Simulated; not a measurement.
# S4InC, r2SCAN with spin-orbit coupling: a self-consistent calculation at fixed positions

Program: an electronic-structure code (development build), plane waves with its own PAW datasets. The cell is a known structure type with other elements put in, at an estimated volume. It was generated, and needn't be a real material.

## Input

Lengths are in Å, energies in eV and positions fractional. Keys for the starting density, mixing and convergence are left out.

```yaml
crystal:
  lattice:
    - [0.0, 5.492493, 0.0]
    - [5.492493, 0.0, 0.0]
    - [2.746247, 2.746247, -4.423884]
  atoms:
    - { symbol: S, position: [0.3691, 0.4359, 0.7396] }
    - { symbol: S, position: [0.5641, 0.1087, 0.2604] }
    - { symbol: S, position: [0.8913, 0.8245, 0.7396] }
    - { symbol: S, position: [0.1755, 0.6309, 0.2604] }
    - { symbol: In, position: [0.0, 0.0, 0.0] }
    - { symbol: C, position: [0.25, 0.75, 0.5] }
kpoints:
  mp_grid: { grid: [4, 4, 4], shift: [0.0, 0.0, 0.0] }
magnetization:
  noncollinear: true
  spin_orbit: true
scf:
  occupations: { method: fermi_dirac, width: 0.0514 }
hamiltonian:
  pseudopotentials: { kind: paw_fr }
  xc: r2scan
basis:
  ecutwfc: 500
```

## Result

- Free energy: -9474.1067 eV per cell, -1579.0178 eV per atom (its zero depends on the PAW datasets)
- Energy extrapolated to zero smearing: -9474.0788 eV per cell
- Valence electrons: 41
- k-points at the start of the run: 64 (the crystal's symmetry wasn't imposed)
- Spin: spinor wavefunctions, with every site's spin moment under 0.01 μB

Electrons near each atom are the smooth valence density's integral over a sphere (radii in Å: S 1.32, In 1.40, C 1.06). The spheres may overlap, only waves up to 11 Å⁻¹ are summed, and the values aren't ionic charges.

| Atom | Electrons |
|---|---|
| S 1 | 5.25 |
| S 2 | 5.25 |
| S 3 | 5.25 |
| S 4 | 5.25 |
| In 5 | 11.64 |
| C 6 | 3.58 |

Long-wave Fourier components of the smooth valence density, as its integral over the cell times exp(-iG·r), in electrons:

| h k l | d, Å | Re | Im |
|---|---|---|---|
| 0 1 1 | 4.667 | 8.31 | -5.51 |
| 1 0 1 | 4.667 | 8.31 | 5.51 |
| 0 1 0 | 4.667 | 8.31 | 5.51 |
| 1 0 0 | 4.667 | 8.31 | -5.51 |
| 0 0 1 | 4.424 | 5.66 | 0.00 |
| 1 -1 0 | 3.884 | 6.05 | 0.00 |
| 1 1 1 | 3.884 | 6.05 | 0.00 |
| 1 1 2 | 2.919 | 9.49 | -9.19 |
| 1 -1 1 | 2.919 | 9.49 | 9.19 |
| 1 -1 -1 | 2.919 | 9.49 | -9.19 |
| 1 1 0 | 2.919 | 9.49 | 9.19 |
| 0 2 1 | 2.746 | 1.29 | 0.00 |
| 2 0 1 | 2.746 | 1.29 | 0.00 |
| 0 1 2 | 2.598 | 7.37 | 0.58 |

A later search on this cell and these settings reached a lower state, so the state above isn't the ground state.
